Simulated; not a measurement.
# B3HfCs4N6, PBE: a self-consistent calculation at fixed positions

Program: an electronic-structure code (development build), plane waves with its own PAW datasets. The cell is a known structure type with other elements put in, at an estimated volume. It was generated, and needn't be a real material.

## Input

Lengths are in Å, energies in eV and positions fractional. Keys for the starting density, mixing and convergence are left out.

```yaml
crystal:
  lattice:
    - [-4.102639, 4.102639, 4.102639]
    - [4.102639, -4.102639, 4.102639]
    - [4.102639, 4.102639, -4.102639]
  atoms:
    - { symbol: B, position: [0.0, 0.5, 0.5] }
    - { symbol: B, position: [0.5, 0.0, 0.5] }
    - { symbol: B, position: [0.5, 0.5, 0.0] }
    - { symbol: Hf, position: [0.0, 0.0, 0.0] }
    - { symbol: Cs, position: [0.5, 0.5, 0.5] }
    - { symbol: Cs, position: [0.5, 0.0, 0.0] }
    - { symbol: Cs, position: [0.0, 0.0, 0.5] }
    - { symbol: Cs, position: [0.0, 0.5, 0.0] }
    - { symbol: "N", position: [0.0, 0.3311, 0.3311] }
    - { symbol: "N", position: [0.3311, 0.0, 0.3311] }
    - { symbol: "N", position: [0.0, 0.6689, 0.6689] }
    - { symbol: "N", position: [0.6689, 0.0, 0.6689] }
    - { symbol: "N", position: [0.3311, 0.3311, 0.0] }
    - { symbol: "N", position: [0.6689, 0.6689, 0.0] }
kpoints:
  mp_grid: { grid: [3, 3, 3], shift: [0.5, 0.5, 0.5] }
magnetization:
  spin_polarized: false
scf:
  occupations: { method: methfessel_paxton, width: 0.1408 }
  lower_state_search: "off"
hamiltonian:
  pseudopotentials: { kind: paw }
  xc: pbe
basis:
  ecutwfc: 420
```

## Result

- Free energy: -41176.2199 eV per cell, -2941.1586 eV per atom (its zero depends on the PAW datasets)
- Energy extrapolated to zero smearing: -41176.2248 eV per cell
- Valence electrons: 101
- k-points at the start of the run: 4
- Spin: not polarised

Electrons near each atom are the smooth valence density's integral over a sphere (radii in Å: B 1.15, Hf 1.40, Cs 1.40, N 1.02). The spheres may overlap, only waves up to 11 Å⁻¹ are summed, and the values aren't ionic charges.

| Atom | Electrons |
|---|---|
| B 1 | 4.03 |
| B 2 | 4.03 |
| B 3 | 4.03 |
| Hf 4 | 23.32 |
| Cs 5 | 6.76 |
| Cs 6 | 6.76 |
| Cs 7 | 6.76 |
| Cs 8 | 6.76 |
| N 9 | 4.91 |
| N 10 | 4.91 |
| N 11 | 4.91 |
| N 12 | 4.91 |
| N 13 | 4.91 |
| N 14 | 4.91 |

Long-wave Fourier components of the smooth valence density, as its integral over the cell times exp(-iG·r), in electrons:

| h k l | d, Å | Re | Im |
|---|---|---|---|
| 0 0 1 | 5.802 | 20.5 | 0.00 |
| 0 1 0 | 5.802 | 20.5 | 0.00 |
| 0 1 -1 | 5.802 | 20.5 | 0.00 |
| 1 0 0 | 5.802 | 20.5 | 0.00 |
| 1 0 -1 | 5.802 | 20.5 | 0.00 |
| 1 -1 0 | 5.802 | 20.5 | 0.00 |
| 1 1 -1 | 4.103 | 18.6 | 0.00 |
| 1 -1 1 | 4.103 | 18.6 | 0.00 |
| 1 -1 -1 | 4.103 | 18.6 | 0.00 |
| 0 1 1 | 3.350 | 5.44 | 0.00 |
| 0 1 -2 | 3.350 | 5.44 | 0.00 |
| 0 2 -1 | 3.350 | 5.44 | 0.00 |
| 1 0 1 | 3.350 | 5.44 | 0.00 |
| 1 0 -2 | 3.350 | 5.44 | 0.00 |

This state isn't known to be the ground state.
